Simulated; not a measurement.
# Pb3Li8, r2SCAN: a self-consistent calculation at fixed positions

Program: an electronic-structure code (development build), plane waves with its own PAW datasets. The cell is a known structure type with other elements put in, at an estimated volume, with no exact symmetry. It was generated, and needn't be a real material.

## Input

Lengths are in Å, energies in eV and positions fractional. Keys for the starting density, mixing and convergence are left out.

```yaml
crystal:
  lattice:
    - [4.61842715, 0.03941163, 0.01137428]
    - [-2.27508275, 3.96569074, -0.11319141]
    - [-2.27229278, 1.02997529, 10.23801547]
  atoms:
    - { symbol: Pb, position: [0.017394, 0.990703, 0.007016] }
    - { symbol: Li, position: [0.225373, 0.700854, 0.808788] }
    - { symbol: Li, position: [0.733867, 0.244601, 0.207443] }
    - { symbol: Li, position: [0.329511, 0.614004, 0.09246] }
    - { symbol: Li, position: [0.637017, 0.377911, 0.892841] }
    - { symbol: Li, position: [0.100928, 0.908884, 0.288253] }
    - { symbol: Li, position: [0.963276, 0.103526, 0.721776] }
    - { symbol: Pb, position: [0.499573, 0.53354, 0.357071] }
    - { symbol: Pb, position: [0.582619, 0.462946, 0.649635] }
    - { symbol: Li, position: [0.21037, 0.783902, 0.574086] }
    - { symbol: Li, position: [0.784147, 0.189588, 0.440152] }
kpoints:
  mp_grid: { grid: [5, 5, 2], shift: [0.0, 0.0, 0.0] }
magnetization:
  spin_polarized: false
scf:
  occupations: { method: fermi_dirac, width: 0.0144 }
  lower_state_search: "off"
hamiltonian:
  pseudopotentials: { kind: paw }
  xc: r2scan
basis:
  ecutwfc: 500
```

## Result

- Free energy: -37406.7238 eV per cell, -3400.6113 eV per atom (its zero depends on the PAW datasets)
- Energy extrapolated to zero smearing: -37406.7214 eV per cell
- Valence electrons: 66
- k-points at the start of the run: 26
- Spin: not polarised

Electrons near each atom are the smooth valence density's integral over a sphere (radii in Å: Pb 1.40, Li 1.40). The spheres may overlap, only waves up to 11 Å⁻¹ are summed, and the values aren't ionic charges.

| Atom | Electrons |
|---|---|
| Pb 1 | 12.15 |
| Li 2 | 2.66 |
| Li 3 | 2.63 |
| Li 4 | 2.79 |
| Li 5 | 2.83 |
| Li 6 | 2.87 |
| Li 7 | 2.85 |
| Pb 8 | 12.25 |
| Pb 9 | 12.27 |
| Li 10 | 2.77 |
| Li 11 | 2.84 |

Long-wave Fourier components of the smooth valence density, as its integral over the cell times exp(-iG·r), in electrons:

| h k l | d, Å | Re | Im |
|---|---|---|---|
| 0 0 1 | 10.268 | -2.79 | 0.15 |
| 0 0 2 | 5.134 | 1.57 | -0.19 |
| 1 0 0 | 3.979 | -5.85 | 2.68 |
| 0 1 0 | 3.975 | -8.09 | 0.13 |
| 1 -1 -1 | 3.917 | -5.42 | 2.47 |
| 1 0 -1 | 3.916 | 18.7 | -5.21 |
| 1 -1 0 | 3.869 | 19.1 | -6.02 |
| 0 1 1 | 3.804 | 17.5 | -0.81 |
| 0 1 -1 | 3.617 | 13.4 | 2.17 |
| 1 0 1 | 3.535 | 13.6 | -2.91 |
| 1 -1 -2 | 3.480 | 7.67 | -0.94 |
| 0 0 3 | 3.423 | 21.3 | -1.89 |
| 1 0 -2 | 3.405 | 8.20 | 0.21 |
| 1 -1 1 | 3.383 | 5.95 | -0.27 |

This state isn't known to be the ground state.
